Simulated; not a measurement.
# I2Na2O7S, r2SCAN: a self-consistent calculation at fixed positions

Program: an electronic-structure code (development build), plane waves with its own PAW datasets. The cell is a crystal's, with a point defect. It was generated, and needn't be a real material.

## Input

Lengths are in Å, energies in eV and positions fractional. Keys for the starting density, mixing and convergence are left out.

```yaml
crystal:
  lattice:
    - [-0.12739, 5.362107, 0.096349]
    - [5.412154, -0.12739, -0.018262]
    - [2.662822, 2.509519, -6.084047]
  atoms:
    - { symbol: I, position: [0.978013, 0.028905, 0.995844] }
    - { symbol: I, position: [0.772056, 0.288878, 0.490212] }
    - { symbol: Na, position: [0.52407, 0.459648, 0.026169] }
    - { symbol: Na, position: [0.253132, 0.76789, 0.4887] }
    - { symbol: O, position: [0.258255, 0.85822, 0.814986] }
    - { symbol: O, position: [0.576055, 0.169478, 0.314058] }
    - { symbol: O, position: [0.900652, 0.309493, 0.858036] }
    - { symbol: O, position: [0.076113, 0.507876, 0.317548] }
    - { symbol: O, position: [0.518282, 0.425933, 0.674329] }
    - { symbol: O, position: [0.198699, 0.039928, 0.154785] }
    - { symbol: S, position: [0.776953, 0.913794, 0.670924] }
    - { symbol: O, position: [0.669997, 0.784936, 0.168365] }
kpoints:
  mp_grid: { grid: [4, 4, 3], shift: [0.5, 0.0, 0.0] }
magnetization:
  spin_polarized: false
scf:
  occupations: { method: fermi_dirac, width: 0.1073 }
  lower_state_search: "off"
hamiltonian:
  pseudopotentials: { kind: paw }
  xc: r2scan
basis:
  ecutwfc: 500
```

## Result

- Free energy: -22901.9023 eV per cell, -1908.4919 eV per atom (its zero depends on the PAW datasets)
- Energy extrapolated to zero smearing: -22901.8995 eV per cell
- Valence electrons: 100
- k-points at the start of the run: 24
- Spin: not polarised

Electrons near each atom are the smooth valence density's integral over a sphere (radii in Å: I 1.40, Na 1.40, O 0.95, S 1.32). The spheres may overlap, only waves up to 11 Å⁻¹ are summed, and the values aren't ionic charges.

| Atom | Electrons |
|---|---|
| I 1 | 16.45 |
| I 2 | 16.12 |
| Na 3 | 8.40 |
| Na 4 | 8.30 |
| O 5 | 5.46 |
| O 6 | 5.52 |
| O 7 | 5.95 |
| O 8 | 5.77 |
| O 9 | 5.58 |
| O 10 | 5.62 |
| S 11 | 5.80 |
| O 12 | 5.71 |

Long-wave Fourier components of the smooth valence density, as its integral over the cell times exp(-iG·r), in electrons:

| h k l | d, Å | Re | Im |
|---|---|---|---|
| 0 0 1 | 6.120 | 2.18 | -3.48 |
| 1 0 0 | 4.971 | 5.53 | 10.6 |
| 0 1 1 | 4.956 | 12.2 | 2.47 |
| 0 1 0 | 4.936 | 7.36 | -11.0 |
| 1 0 1 | 4.844 | 6.66 | -3.94 |
| 1 -1 0 | 3.898 | -5.18 | -3.04 |
| 1 1 1 | 3.719 | 4.85 | 5.61 |
| 1 -1 -1 | 3.333 | 34.3 | 1.16 |
| 1 0 -1 | 3.302 | 6.86 | -4.49 |
| 0 1 2 | 3.265 | 7.55 | -9.87 |
| 0 1 -1 | 3.248 | 10.3 | 2.76 |
| 1 -1 1 | 3.244 | 31.8 | 3.44 |
| 1 1 0 | 3.208 | 33.1 | -6.59 |
| 1 0 2 | 3.192 | 10.5 | 16.3 |

This state isn't known to be the ground state.
